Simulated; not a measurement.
# CoO, r2SCAN +U with spin-orbit coupling: a self-consistent calculation at fixed positions

Program: an electronic-structure code (development build), plane waves with its own PAW datasets. The cell is a known structure type with other elements put in, at an estimated volume, with no exact symmetry. It was generated, and needn't be a real material.

## Input

Lengths are in Å, energies in eV and positions fractional. Keys for the starting density, mixing and convergence are left out.

```yaml
crystal:
  lattice:
    - [0.0, 2.13516054, 2.13516054]
    - [2.13516054, 0.0, 2.13516054]
    - [2.13516054, 2.13516054, 0.0]
  atoms:
    - { symbol: Co, position: [0.986361191, 0.984556253, 0.011350239] }
    - { symbol: O, position: [0.499674269, 0.487861165, 0.52206254] }
kpoints:
  mp_grid: { grid: [7, 7, 7], shift: [0.0, 0.0, 0.0] }
magnetization:
  noncollinear: true
  spin_orbit: true
scf:
  occupations: { method: fermi_dirac, width: 0.0241 }
hamiltonian:
  pseudopotentials: { kind: paw_fr }
  xc: r2scan
  hubbard:
    projectors: all-electron-ortho-atomic
    sites: [{ species: Co, l: d, u_eff: 2.6 }]
basis:
  ecutwfc: 500
```

## Result

- Free energy: -5695.7130 eV per cell, -2847.8565 eV per atom (its zero depends on the PAW datasets)
- Energy extrapolated to zero smearing: -5695.7123 eV per cell
- Valence electrons: 23
- k-points at the start of the run: 172
- Spin: spinor wavefunctions, with every site's spin moment under 0.01 μB

Electrons near each atom are the smooth valence density's integral over a sphere (radii in Å: Co 1.39, O 0.95). The spheres may overlap, only waves up to 11 Å⁻¹ are summed, and the values aren't ionic charges.

| Atom | Electrons |
|---|---|
| Co 1 | 16.43 |
| O 2 | 5.66 |

Eigenvalues of the Hubbard occupation matrices (spin and orbital together):

- Co 1 3d: 0.21 0.21 0.57 0.57 0.99 0.99 1.00 1.00 1.00 1.00

Long-wave Fourier components of the smooth valence density, as its integral over the cell times exp(-iG·r), in electrons:

| h k l | d, Å | Re | Im |
|---|---|---|---|
| 0 0 1 | 2.466 | 7.43 | -0.27 |
| 0 1 0 | 2.466 | 7.38 | 0.80 |
| 1 0 0 | 2.466 | 7.38 | 0.96 |
| 1 1 1 | 2.466 | 7.35 | 1.49 |
| 0 1 1 | 2.135 | 13.4 | 0.06 |
| 1 0 1 | 2.135 | 13.4 | -0.29 |
| 1 1 0 | 2.135 | 13.2 | 2.10 |
| 0 1 -1 | 1.510 | 8.90 | 1.60 |
| 1 0 -1 | 1.510 | 8.94 | 1.38 |
| 1 1 2 | 1.510 | 8.99 | -0.06 |
| 1 2 1 | 1.510 | 8.88 | 1.53 |
| 1 -1 0 | 1.510 | 9.03 | -0.21 |
| 2 1 1 | 1.510 | 8.89 | 1.31 |
| 0 1 2 | 1.288 | 4.57 | -0.03 |

A later search on this cell and these settings reached a state 1015 meV per atom lower, so the state above isn't the ground state.
